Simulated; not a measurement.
# F6MgPd, PBE: a self-consistent calculation at fixed positions

Program: an electronic-structure code (development build), plane waves with its own PAW datasets. The cell matches entry 1537398 of the Crystallography Open Database, at 0.975 times its volume per atom.

## Input

Lengths are in Å, energies in eV and positions fractional. Keys for the starting density, mixing and convergence are left out.

```yaml
crystal:
  lattice:
    - [2.469249, 4.276858, 0.0]
    - [-2.469249, 4.276858, 0.0]
    - [0.0, -2.851239, 4.455884]
  atoms:
    - { symbol: F, position: [0.244, 0.624, 0.775] }
    - { symbol: F, position: [0.907, 0.244, 0.775] }
    - { symbol: F, position: [0.624, 0.907, 0.775] }
    - { symbol: F, position: [0.756, 0.376, 0.225] }
    - { symbol: F, position: [0.093, 0.756, 0.225] }
    - { symbol: F, position: [0.376, 0.093, 0.225] }
    - { symbol: Mg, position: [0.5, 0.5, 0.5] }
    - { symbol: Pd, position: [0.0, 0.0, 0.0] }
kpoints:
  mp_grid: { grid: [5, 5, 4], shift: [0.0, 0.0, 0.0] }
magnetization:
  spin_polarized: false
scf:
  occupations: { method: fermi_dirac }
  lower_state_search: "off"
hamiltonian:
  pseudopotentials: { kind: paw }
  xc: pbe
basis:
  ecutwfc: 420
```

## Result

- Free energy: -13746.3156 eV per cell, -1718.2894 eV per atom (its zero depends on the PAW datasets)
- Energy extrapolated to zero smearing: -13746.3156 eV per cell
- Valence electrons: 70
- k-points at the start of the run: 51
- Spin: not polarised

Electrons near each atom are the smooth valence density's integral over a sphere (radii in Å: F 0.96, Mg 1.40, Pd 1.40). The spheres may overlap, only waves up to 11 Å⁻¹ are summed, and the values aren't ionic charges.

| Atom | Electrons |
|---|---|
| F 1 | 6.77 |
| F 2 | 6.77 |
| F 3 | 6.77 |
| F 4 | 6.77 |
| F 5 | 6.77 |
| F 6 | 6.77 |
| Mg 7 | 9.41 |
| Pd 8 | 19.06 |

Long-wave Fourier components of the smooth valence density, as its integral over the cell times exp(-iG·r), in electrons:

| h k l | d, Å | Re | Im |
|---|---|---|---|
| 0 0 1 | 4.456 | 12.0 | 0.00 |
| 0 1 0 | 4.074 | 7.69 | 0.00 |
| 1 0 0 | 4.074 | 7.69 | 0.00 |
| 1 1 -1 | 4.074 | 7.69 | 0.00 |
| 1 1 0 | 3.603 | 23.5 | 0.00 |
| 0 1 -1 | 3.603 | 23.5 | 0.00 |
| 1 0 -1 | 3.603 | 23.5 | 0.00 |
| 0 1 1 | 2.633 | 14.5 | 0.00 |
| 1 0 1 | 2.633 | 14.5 | 0.00 |
| 1 1 -2 | 2.633 | 14.5 | 0.00 |
| 1 2 -1 | 2.469 | 2.03 | 0.00 |
| 1 -1 0 | 2.469 | 2.03 | 0.00 |
| 2 1 -1 | 2.469 | 2.03 | 0.00 |
| 1 1 1 | 2.267 | 1.78 | 0.00 |

This state isn't known to be the ground state.
